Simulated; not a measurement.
# Li6Hg4, a composed functional: a self-consistent calculation at fixed positions

Program: an electronic-structure code (development build), plane waves with its own PAW datasets. The cell is a known structure type with other elements put in, then strained and with its atoms displaced. It was generated, and needn't be a real material.

## Input

Lengths are in Å, energies in eV and positions fractional. Keys for the starting density, mixing and convergence are left out.

```yaml
crystal:
  lattice:
    - [7.726391, 0.046269, 0.064779]
    - [0.046269, 7.501443, 0.094086]
    - [0.033245, 0.048285, 3.846159]
  atoms:
    - { symbol: Li, position: [0.185225, 0.657461, 0.545331] }
    - { symbol: Li, position: [0.323653, 0.184938, 0.443731] }
    - { symbol: Li, position: [0.821182, 0.338919, 0.510377] }
    - { symbol: Li, position: [0.695105, 0.786894, 0.541483] }
    - { symbol: Hg, position: [0.384244, 0.896482, 0.018425] }
    - { symbol: Hg, position: [0.104118, 0.382807, 0.995658] }
    - { symbol: Hg, position: [0.602879, 0.110765, 0.976289] }
    - { symbol: Hg, position: [0.865079, 0.638778, 0.008775] }
    - { symbol: Li, position: [0.996329, 0.985501, 0.071777] }
    - { symbol: Li, position: [0.517201, 0.517839, 0.975663] }
kpoints:
  mp_grid: { grid: [3, 3, 5], shift: [0.5, 0.0, 0.5] }
magnetization:
  spin_polarized: false
scf:
  occupations: { method: fermi_dirac }
  lower_state_search: "off"
hamiltonian:
  pseudopotentials: { kind: paw }
  xc: { exchange: pbe, correlation: pbe }
basis:
  ecutwfc: 420
```

## Result

- Free energy: -56483.0249 eV per cell, -5648.3025 eV per atom (its zero depends on the PAW datasets)
- Energy extrapolated to zero smearing: -56482.9585 eV per cell
- Valence electrons: 98
- k-points at the start of the run: 23
- Spin: not polarised

Electrons near each atom are the smooth valence density's integral over a sphere (radii in Å: Li 1.40, Hg 1.40). The spheres may overlap, only waves up to 11 Å⁻¹ are summed, and the values aren't ionic charges.

| Atom | Electrons |
|---|---|
| Li 1 | 2.51 |
| Li 2 | 2.55 |
| Li 3 | 2.51 |
| Li 4 | 2.69 |
| Hg 5 | 18.76 |
| Hg 6 | 18.61 |
| Hg 7 | 18.75 |
| Hg 8 | 18.67 |
| Li 9 | 2.43 |
| Li 10 | 2.45 |

Long-wave Fourier components of the smooth valence density, as its integral over the cell times exp(-iG·r), in electrons:

| h k l | d, Å | Re | Im |
|---|---|---|---|
| 1 0 0 | 7.725 | -1.52 | 1.90 |
| 0 1 0 | 7.499 | 2.08 | 1.75 |
| 1 1 0 | 5.413 | -38.8 | -1.55 |
| 1 -1 0 | 5.349 | -30.9 | -2.79 |
| 2 0 0 | 3.863 | 6.18 | 0.94 |
| 0 0 1 | 3.845 | 54.9 | 0.05 |
| 0 2 0 | 3.750 | 4.32 | -0.85 |
| 1 0 1 | 3.465 | -3.63 | -0.26 |
| 0 1 1 | 3.457 | 4.79 | -0.03 |
| 2 1 0 | 3.450 | -28.0 | -2.67 |
| 1 0 -1 | 3.419 | 0.84 | 2.47 |
| 2 -1 0 | 3.417 | 34.3 | 7.92 |
| 1 2 0 | 3.389 | 25.4 | 0.16 |
| 0 1 -1 | 3.387 | 1.35 | 2.27 |

This state isn't known to be the ground state.
